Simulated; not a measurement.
# Li2O2CuC, a composed functional: a self-consistent calculation at fixed positions

Program: an electronic-structure code (development build), plane waves with its own PAW datasets. The cell is a crystal's, with a point defect. It was generated, and needn't be a real material.

## Input

Lengths are in Å, energies in eV and positions fractional. Keys for the starting density, mixing and convergence are left out.

```yaml
crystal:
  lattice:
    - [0.052166, 2.995816, -0.077632]
    - [3.704805, 0.066705, 0.059353]
    - [1.802305, 1.658674, -4.878513]
  atoms:
    - { symbol: Li, position: [0.757207, 0.652896, 0.579907] }
    - { symbol: Li, position: [0.253868, 0.338439, 0.452263] }
    - { symbol: O, position: [0.610821, 0.185092, 0.667836] }
    - { symbol: O, position: [0.382578, 0.860511, 0.263469] }
    - { symbol: Cu, position: [0.074708, 0.993097, 0.969151], spin: 1.0 }
    - { symbol: C, position: [0.317645, 0.464822, 0.034609] }
kpoints:
  mp_grid: { grid: [6, 5, 4], shift: [0, 0, 0] }
magnetization:
  spin_polarized: true
scf:
  occupations: { method: fermi_dirac, width: 0.0308 }
hamiltonian:
  pseudopotentials: { kind: paw }
  xc:
    exchange: pbe
    correlation: pbe
    exx: { coeff: 0.431, omega: 0.117 }
basis:
  ecutwfc: 420
```

## Result

- Free energy: -8412.0464 eV per cell, -1402.0077 eV per atom (its zero depends on the PAW datasets)
- Energy extrapolated to zero smearing: -8412.0464 eV per cell
- Valence electrons: 41
- k-points at the start of the run: 62
- Spin: collinear
- Total spin moment of the cell: about 1.0 μB

Electrons near each atom are the smooth valence density's integral over a sphere (radii in Å: Li 1.40, O 0.95, Cu 1.40, C 1.06). The spheres may overlap, only waves up to 11 Å⁻¹ are summed, and the values aren't ionic charges. The spin moments are the program's own, from other spheres that don't overlap.

| Atom | Electrons | Spin moment, μB |
|---|---|---|
| Li 1 | 4.14 | 0.00 |
| Li 2 | 4.46 | 0.01 |
| O 3 | 5.82 | -0.02 |
| O 4 | 5.66 | -0.02 |
| Cu 5 | 19.08 | -0.70 |
| C 6 | 3.29 | 1.13 |

Long-wave Fourier components of the smooth valence density, as its integral over the cell times exp(-iG·r), in electrons:

| h k l | d, Å | Re | Im |
|---|---|---|---|
| 0 0 1 | 4.862 | 12.0 | 2.31 |
| 0 1 0 | 3.498 | 15.6 | -0.78 |
| 0 1 1 | 3.422 | 19.3 | 4.08 |
| 1 0 1 | 2.902 | 7.47 | -6.36 |
| 1 0 0 | 2.817 | 5.11 | -8.31 |
| 0 1 -1 | 2.480 | 7.10 | 0.40 |
| 0 0 2 | 2.431 | 10.1 | 1.11 |
| 0 1 2 | 2.400 | 4.01 | 3.64 |
| 1 1 1 | 2.369 | 8.94 | -2.53 |
| 1 -1 0 | 2.286 | 7.69 | -6.24 |
| 1 0 2 | 2.259 | 20.0 | 0.54 |
| 1 1 2 | 2.148 | 12.4 | 2.13 |
| 1 0 -1 | 2.143 | 16.0 | -9.60 |
| 1 -1 1 | 2.119 | 13.9 | -1.27 |

This state isn't known to be the ground state.
